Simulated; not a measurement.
# Ca2Al2F10, r2SCAN: a self-consistent calculation at fixed positions

Program: an electronic-structure code (development build), plane waves with its own PAW datasets. The cell is a slab in vacuum. It was generated, and needn't be a real material.

## Input

Lengths are in Å, energies in eV and positions fractional. Keys for the starting density, mixing and convergence are left out.

```yaml
crystal:
  lattice:
    - [7.475263, 0.0, 0.0]
    - [1.889766, 5.133267, 0.0]
    - [0.0, 0.0, 13.652972]
  atoms:
    - { symbol: Ca, position: [0.763414, 0.571432, 0.033804] }
    - { symbol: Ca, position: [0.283401, 0.485199, 0.057664] }
    - { symbol: Al, position: [0.113877, 0.140477, 0.228538] }
    - { symbol: Al, position: [0.627579, 0.145929, 0.217276] }
    - { symbol: F, position: [0.884724, 0.097109, 0.253345] }
    - { symbol: F, position: [0.368471, 0.161076, 0.213439] }
    - { symbol: F, position: [0.194958, 0.923068, 0.338911] }
    - { symbol: F, position: [0.653082, 0.890709, 0.328538] }
    - { symbol: F, position: [0.045781, 0.348833, 0.118422] }
    - { symbol: F, position: [0.596451, 0.374319, 0.131269] }
    - { symbol: F, position: [0.192598, 0.893038, 0.164041] }
    - { symbol: F, position: [0.559192, 0.39955, 0.317099] }
    - { symbol: F, position: [0.046719, 0.419727, 0.314632] }
    - { symbol: F, position: [0.669268, 0.892998, 0.138609] }
kpoints:
  mp_grid: { grid: [3, 4, 1], shift: [0.5, 0.5, 0.0] }
magnetization:
  spin_polarized: false
scf:
  occupations: { method: fermi_dirac }
  lower_state_search: "off"
hamiltonian:
  pseudopotentials: { kind: paw }
  xc: r2scan
basis:
  ecutwfc: 500
```

## Result

- Free energy: -12831.9151 eV per cell, -916.5654 eV per atom (its zero depends on the PAW datasets)
- Energy extrapolated to zero smearing: -12831.7419 eV per cell
- Valence electrons: 96
- k-points at the start of the run: 6
- Spin: not polarised

Electrons near each atom are the smooth valence density's integral over a sphere (radii in Å: Ca 1.40, Al 1.40, F 0.96). The spheres may overlap, only waves up to 11 Å⁻¹ are summed, and the values aren't ionic charges.

| Atom | Electrons |
|---|---|
| Ca 1 | 8.33 |
| Ca 2 | 8.23 |
| Al 3 | 5.06 |
| Al 4 | 4.52 |
| F 5 | 6.79 |
| F 6 | 6.79 |
| F 7 | 6.61 |
| F 8 | 6.56 |
| F 9 | 6.79 |
| F 10 | 6.83 |
| F 11 | 6.86 |
| F 12 | 6.63 |
| F 13 | 6.65 |
| F 14 | 6.82 |

Long-wave Fourier components of the smooth valence density, as the integral over the cell of the density times exp(-iG·r), in electrons:

| h k l | d, Å | Re | Im |
|---|---|---|---|
| 0 0 1 | 13.653 | 24.9 | -70.6 |
| 1 0 0 | 7.015 | -1.85 | 0.92 |
| 0 0 2 | 6.827 | -22.9 | -17.1 |
| 1 0 1 | 6.240 | -2.23 | 2.70 |
| 1 0 -1 | 6.240 | -0.59 | 0.49 |
| 0 1 0 | 5.133 | -2.04 | -10.4 |
| 1 1 0 | 5.058 | -3.35 | -3.13 |
| 1 0 2 | 4.892 | -1.61 | 4.25 |
| 1 0 -2 | 4.892 | 0.71 | 0.14 |
| 0 1 1 | 4.805 | -24.3 | -9.83 |
| 0 1 -1 | 4.805 | -2.17 | 5.64 |
| 1 1 1 | 4.743 | -6.00 | 0.30 |
| 1 1 -1 | 4.743 | -2.82 | -0.22 |
| 0 0 3 | 4.551 | 8.19 | -6.01 |

This state isn't known to be the ground state.
